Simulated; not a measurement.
# La3Si7, PBE: a self-consistent calculation at fixed positions

Program: an electronic-structure code (development build), plane waves with its own PAW datasets. The cell is a known structure type with other elements put in, at an estimated volume. It was generated, and needn't be a real material.

## Input

Lengths are in Å, energies in eV and positions fractional. Keys for the starting density, mixing and convergence are left out.

```yaml
crystal:
  lattice:
    - [4.161263, 0.0, 0.0]
    - [2.080631, -11.866667, 0.0]
    - [0.0, 0.0, -4.241914]
  atoms:
    - { symbol: La, position: [0.0, 0.0, 0.0] }
    - { symbol: La, position: [0.1833, 0.6334, 0.0] }
    - { symbol: La, position: [0.8167, 0.3666, 0.0] }
    - { symbol: Si, position: [0.5, 0.0, 0.5] }
    - { symbol: Si, position: [0.4047, 0.1906, 0.0] }
    - { symbol: Si, position: [0.5953, 0.8094, 0.0] }
    - { symbol: Si, position: [0.0969, 0.8062, 0.5] }
    - { symbol: Si, position: [0.9031, 0.1938, 0.5] }
    - { symbol: Si, position: [0.2869, 0.4262, 0.5] }
    - { symbol: Si, position: [0.7131, 0.5738, 0.5] }
kpoints:
  mp_grid: { grid: [5, 2, 4], shift: [0.5, 0.5, 0.0] }
magnetization:
  spin_polarized: false
scf:
  occupations: { method: fermi_dirac, width: 0.1107 }
  lower_state_search: "off"
hamiltonian:
  pseudopotentials: { kind: paw }
  xc: pbe
basis:
  ecutwfc: 420
```

## Result

- Free energy: -23203.4487 eV per cell, -2320.3449 eV per atom (its zero depends on the PAW datasets)
- Energy extrapolated to zero smearing: -23203.3425 eV per cell
- Valence electrons: 61
- k-points at the start of the run: 15
- Spin: not polarised

Electrons near each atom are the smooth valence density's integral over a sphere (radii in Å: La 1.40, Si 1.40). The spheres may overlap, only waves up to 11 Å⁻¹ are summed, and the values aren't ionic charges.

| Atom | Electrons |
|---|---|
| La 1 | 8.42 |
| La 2 | 8.40 |
| La 3 | 8.40 |
| Si 4 | 3.09 |
| Si 5 | 3.10 |
| Si 6 | 3.10 |
| Si 7 | 3.08 |
| Si 8 | 3.08 |
| Si 9 | 3.19 |
| Si 10 | 3.19 |

Long-wave Fourier components of the smooth valence density, as its integral over the cell times exp(-iG·r), in electrons:

| h k l | d, Å | Re | Im |
|---|---|---|---|
| 0 1 0 | 11.867 | -1.13 | 0.00 |
| 0 2 0 | 5.933 | 4.21 | 0.00 |
| 0 0 1 | 4.242 | 12.9 | 0.00 |
| 1 0 0 | 4.099 | 8.26 | 0.00 |
| 1 1 0 | 4.099 | 8.26 | 0.00 |
| 0 1 1 | 3.994 | -0.36 | 0.00 |
| 0 1 -1 | 3.994 | -0.36 | 0.00 |
| 0 3 0 | 3.956 | 10.2 | 0.00 |
| 1 -1 0 | 3.683 | -4.46 | 0.00 |
| 1 2 0 | 3.683 | -4.46 | 0.00 |
| 0 2 1 | 3.451 | 0.69 | 0.00 |
| 0 2 -1 | 3.451 | 0.69 | 0.00 |
| 1 3 0 | 3.129 | 8.22 | 0.00 |
| 1 -2 0 | 3.129 | 8.23 | 0.00 |

This state isn't known to be the ground state.
